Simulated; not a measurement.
# NaCrSe2, LDA: a self-consistent calculation at fixed positions

Program: an electronic-structure code (development build), plane waves with its own PAW datasets. The cell matches entry 9012110 of the Crystallography Open Database, at 1.041 times its volume per atom.

## Input

Lengths are in Å, energies in eV and positions fractional. Keys for the starting density, mixing and convergence are left out.

```yaml
crystal:
  lattice:
    - [1.89135743, 1.09197349, 6.83678863]
    - [-1.89135743, 1.09197349, 6.83678863]
    - [0.0, -2.18394698, 6.83678863]
  atoms:
    - { symbol: Na, position: [0.5, 0.5, 0.5] }
    - { symbol: Cr, position: [0.0, 0.0, 0.0] }
    - { symbol: Se, position: [0.2655, 0.2655, 0.2655] }
    - { symbol: Se, position: [0.7345, 0.7345, 0.7345] }
kpoints:
  mp_grid: { grid: [6, 6, 6], shift: [0.5, 0.5, 0.5] }
magnetization:
  spin_polarized: false
scf:
  occupations: { method: fermi_dirac }
  lower_state_search: "off"
hamiltonian:
  pseudopotentials: { kind: paw }
  xc: lda
basis:
  ecutwfc: 420
```

## Result

- Free energy: -15557.7756 eV per cell, -3889.4439 eV per atom (its zero depends on the PAW datasets)
- Energy extrapolated to zero smearing: -15557.6561 eV per cell
- Valence electrons: 55
- k-points at the start of the run: 28
- Spin: not polarised

Electrons near each atom are the smooth valence density's integral over a sphere (radii in Å: Na 1.40, Cr 1.40, Se 1.40). The spheres may overlap, only waves up to 11 Å⁻¹ are summed, and the values aren't ionic charges.

| Atom | Electrons |
|---|---|
| Na 1 | 8.30 |
| Cr 2 | 13.22 |
| Se 3 | 15.06 |
| Se 4 | 15.06 |

Long-wave Fourier components of the smooth valence density, as its integral over the cell times exp(-iG·r), in electrons:

| h k l | d, Å | Re | Im |
|---|---|---|---|
| 1 1 1 | 6.837 | 13.0 | 0.00 |
| 2 2 2 | 3.418 | -2.66 | 0.00 |
| 0 0 1 | 3.235 | 0.76 | 0.00 |
| 0 1 0 | 3.235 | 0.76 | 0.00 |
| 1 0 0 | 3.235 | 0.76 | 0.00 |
| 0 1 1 | 3.121 | -5.61 | 0.00 |
| 1 0 1 | 3.121 | -5.61 | 0.00 |
| 1 1 0 | 3.121 | -5.61 | 0.00 |
| 1 1 2 | 2.761 | 34.2 | 0.00 |
| 1 2 1 | 2.761 | 34.2 | 0.00 |
| 2 1 1 | 2.761 | 34.2 | 0.00 |
| 1 2 2 | 2.560 | -6.94 | 0.00 |
| 2 1 2 | 2.560 | -6.94 | 0.00 |
| 2 2 1 | 2.560 | -6.94 | 0.00 |

This state isn't known to be the ground state.
